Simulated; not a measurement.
# TlS2Cr, PBE with spin-orbit coupling: a self-consistent calculation at fixed positions

Program: an electronic-structure code (development build), plane waves with its own PAW datasets. The cell matches entry 1530653 of the Crystallography Open Database, at 0.983 times its volume per atom.

## Input

Lengths are in Å, energies in eV and positions fractional. Keys for the starting density, mixing and convergence are left out.

```yaml
crystal:
  lattice:
    - [3.517821, 0.0, 0.0]
    - [-1.75891, 3.046524, 0.0]
    - [-1.75891, 1.015505, 7.264996]
  atoms:
    - { symbol: Tl, position: [0.1667, 0.8333, 0.5001] }
    - { symbol: S, position: [0.39, 0.61, 0.17] }
    - { symbol: Cr, position: [0.0, 0.0, 0.0], spin: 3, spin_axis: [1.0, 0.0, 0.0] }
    - { symbol: S, position: [0.61, 0.39, 0.83] }
kpoints:
  mp_grid: { grid: [6, 6, 3], shift: [0.0, 0.0, 0.5] }
magnetization:
  noncollinear: true
  spin_orbit: true
scf:
  occupations: { method: fermi_dirac, width: 0.0226 }
hamiltonian:
  pseudopotentials: { kind: paw_fr }
  xc: pbe
basis:
  ecutwfc: 420
```

## Result

- Free energy: -16664.0875 eV per cell, -4166.0219 eV per atom (its zero depends on the PAW datasets)
- Energy extrapolated to zero smearing: -16664.0868 eV per cell
- Valence electrons: 39
- k-points at the start of the run: 108
- Spin: spinor wavefunctions
- Total spin moment of the cell: about (0.0, 0.0, 3.0) μB

Electrons near each atom are the smooth valence density's integral over a sphere (radii in Å: Tl 1.40, S 1.32, Cr 1.40). The spheres may overlap, only waves up to 11 Å⁻¹ are summed, and the values aren't ionic charges. The spin moments are the program's own, under a smooth weight round each atom that overlaps its neighbours', so an atom can show some of a neighbour's spin and they needn't add up to the total.

| Atom | Electrons | Spin moment (x, y, z), μB |
|---|---|---|
| Tl 1 | 11.20 | 0.00, 0.00, 0.01 |
| S 2 | 5.44 | 0.00, 0.00, 0.04 |
| Cr 3 | 13.56 | 0.04, 0.01, 2.56 |
| S 4 | 5.44 | 0.00, 0.00, 0.05 |

Long-wave Fourier components of the smooth valence density, as its integral over the cell times exp(-iG·r), in electrons:

| h k l | d, Å | Re | Im |
|---|---|---|---|
| 0 0 1 | 7.265 | 6.52 | 0.01 |
| 0 0 2 | 3.632 | 14.9 | -0.01 |
| 0 1 0 | 3.017 | 8.73 | 6.03 |
| 1 0 0 | 3.017 | 8.73 | -6.03 |
| 1 -1 -1 | 3.017 | 8.73 | 6.03 |
| 0 1 1 | 2.934 | 6.81 | -5.85 |
| 1 0 -1 | 2.934 | 6.81 | 5.85 |
| 1 -1 0 | 2.934 | 6.81 | -5.85 |
| 0 1 -1 | 2.659 | 1.72 | -5.22 |
| 1 0 1 | 2.659 | 1.72 | 5.22 |
| 1 -1 -2 | 2.659 | 1.72 | -5.22 |
| 1 0 -2 | 2.497 | 14.3 | -4.79 |
| 1 -1 1 | 2.497 | 14.3 | 4.79 |
| 0 1 2 | 2.497 | 14.3 | 4.79 |

This state isn't known to be the ground state.
